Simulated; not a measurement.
# SrBi2O6, PBE: a self-consistent calculation at fixed positions

Program: an electronic-structure code (development build), plane waves with its own PAW datasets. The cell is strained, with displaced atoms. It was generated, and needn't be a real material.

## Input

Lengths are in Å, energies in eV and positions fractional. Keys for the starting density, mixing and convergence are left out.

```yaml
crystal:
  lattice:
    - [2.760913, 4.88161, -0.033717]
    - [-2.800375, 4.904394, -0.089806]
    - [0.054058, -0.068734, 5.215126]
  atoms:
    - { symbol: Sr, position: [0.002539, 0.987036, 0.99038] }
    - { symbol: Bi, position: [0.341573, 0.331333, 0.49105] }
    - { symbol: Bi, position: [0.664197, 0.68148, 0.510876] }
    - { symbol: O, position: [0.612544, 0.373022, 0.279386] }
    - { symbol: O, position: [0.008019, 0.62297, 0.273149] }
    - { symbol: O, position: [0.360439, 0.003781, 0.26587] }
    - { symbol: O, position: [0.016877, 0.366573, 0.726394] }
    - { symbol: O, position: [0.375513, 0.625311, 0.709302] }
    - { symbol: O, position: [0.61927, 0.010267, 0.737776] }
kpoints:
  mp_grid: { grid: [4, 4, 4], shift: [0.0, 0.0, 0.5] }
magnetization:
  spin_polarized: false
scf:
  occupations: { method: fermi_dirac }
  lower_state_search: "off"
hamiltonian:
  pseudopotentials: { kind: paw }
  xc: pbe
basis:
  ecutwfc: 420
```

## Result

- Free energy: -31738.8406 eV per cell, -3526.5378 eV per atom (its zero depends on the PAW datasets)
- Energy extrapolated to zero smearing: -31738.8403 eV per cell
- Valence electrons: 76
- k-points at the start of the run: 32
- Spin: not polarised

Electrons near each atom are the smooth valence density's integral over a sphere (radii in Å: Sr 1.40, Bi 1.40, O 0.95). The spheres may overlap, only waves up to 11 Å⁻¹ are summed, and the values aren't ionic charges.

| Atom | Electrons |
|---|---|
| Sr 1 | 8.04 |
| Bi 2 | 13.26 |
| Bi 3 | 13.01 |
| O 4 | 5.67 |
| O 5 | 5.63 |
| O 6 | 5.62 |
| O 7 | 5.60 |
| O 8 | 5.70 |
| O 9 | 5.67 |

Long-wave Fourier components of the smooth valence density, as its integral over the cell times exp(-iG·r), in electrons:

| h k l | d, Å | Re | Im |
|---|---|---|---|
| 0 0 1 | 5.213 | -20.6 | 0.47 |
| 1 1 0 | 4.892 | -8.68 | 1.80 |
| 0 1 0 | 4.850 | -7.41 | 0.19 |
| 1 0 0 | 4.818 | -9.32 | -1.55 |
| 1 1 -1 | 3.614 | 13.5 | 0.10 |
| 0 1 -1 | 3.606 | 16.2 | -0.61 |
| 1 0 1 | 3.547 | 14.5 | 0.38 |
| 1 0 -1 | 3.530 | 16.9 | 0.16 |
| 1 1 1 | 3.522 | 15.1 | -0.48 |
| 0 1 1 | 3.498 | 14.5 | 0.54 |
| 1 2 0 | 2.822 | 7.18 | -0.91 |
| 2 1 0 | 2.804 | 5.20 | -0.71 |
| 1 -1 0 | 2.780 | 7.11 | -0.09 |
| 0 0 2 | 2.607 | -5.71 | -0.04 |

This state isn't known to be the ground state.
